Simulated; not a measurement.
# SnSrAg, a composed functional: a self-consistent calculation at fixed positions

Program: an electronic-structure code (development build), plane waves with its own PAW datasets. The cell is a known structure type with other elements put in, at an estimated volume. It was generated, and needn't be a real material.

## Input

Lengths are in Å, energies in eV and positions fractional. Keys for the starting density, mixing and convergence are left out.

```yaml
crystal:
  lattice:
    - [0.0, 3.539083, 3.539083]
    - [3.539083, 0.0, 3.539083]
    - [3.539083, 3.539083, 0.0]
  atoms:
    - { symbol: Sn, position: [0.5, 0.5, 0.5] }
    - { symbol: Sr, position: [0.0, 0.0, 0.0] }
    - { symbol: Ag, position: [0.25, 0.25, 0.25] }
kpoints:
  mp_grid: { grid: [5, 5, 5], shift: [0.0, 0.0, 0.0] }
magnetization:
  spin_polarized: false
scf:
  occupations: { method: fermi_dirac }
  lower_state_search: "off"
hamiltonian:
  pseudopotentials: { kind: paw }
  xc: { exchange: pbe, correlation: pbe }
basis:
  ecutwfc: 420
```

## Result

- Free energy: -17160.0875 eV per cell, -5720.0292 eV per atom (its zero depends on the PAW datasets)
- Energy extrapolated to zero smearing: -17160.0468 eV per cell
- Valence electrons: 43
- k-points at the start of the run: 10
- Spin: not polarised

Electrons near each atom are the smooth valence density's integral over a sphere (radii in Å: Sn 1.40, Sr 1.40, Ag 1.40). The spheres may overlap, only waves up to 11 Å⁻¹ are summed, and the values aren't ionic charges.

| Atom | Electrons |
|---|---|
| Sn 1 | 12.19 |
| Sr 2 | 8.07 |
| Ag 3 | 18.09 |

Long-wave Fourier components of the smooth valence density, as the integral over the cell of the density times exp(-iG·r), in electrons:

| h k l | d, Å | Re | Im |
|---|---|---|---|
| 0 0 1 | 4.087 | -3.97 | -15.1 |
| 0 1 0 | 4.087 | -3.97 | -15.1 |
| 1 0 0 | 4.087 | -3.97 | -15.1 |
| 1 1 1 | 4.087 | -3.97 | 15.1 |
| 0 1 1 | 3.539 | 0.71 | 0.00 |
| 1 0 1 | 3.539 | 0.71 | 0.00 |
| 1 1 0 | 3.539 | 0.71 | 0.00 |
| 0 1 -1 | 2.502 | 21.2 | 0.00 |
| 1 0 -1 | 2.502 | 21.2 | 0.00 |
| 1 1 2 | 2.502 | 21.2 | 0.00 |
| 1 2 1 | 2.502 | 21.2 | 0.00 |
| 1 -1 0 | 2.502 | 21.2 | 0.00 |
| 2 1 1 | 2.502 | 21.2 | 0.00 |
| 0 1 2 | 2.134 | -2.92 | 9.02 |

This state isn't known to be the ground state.
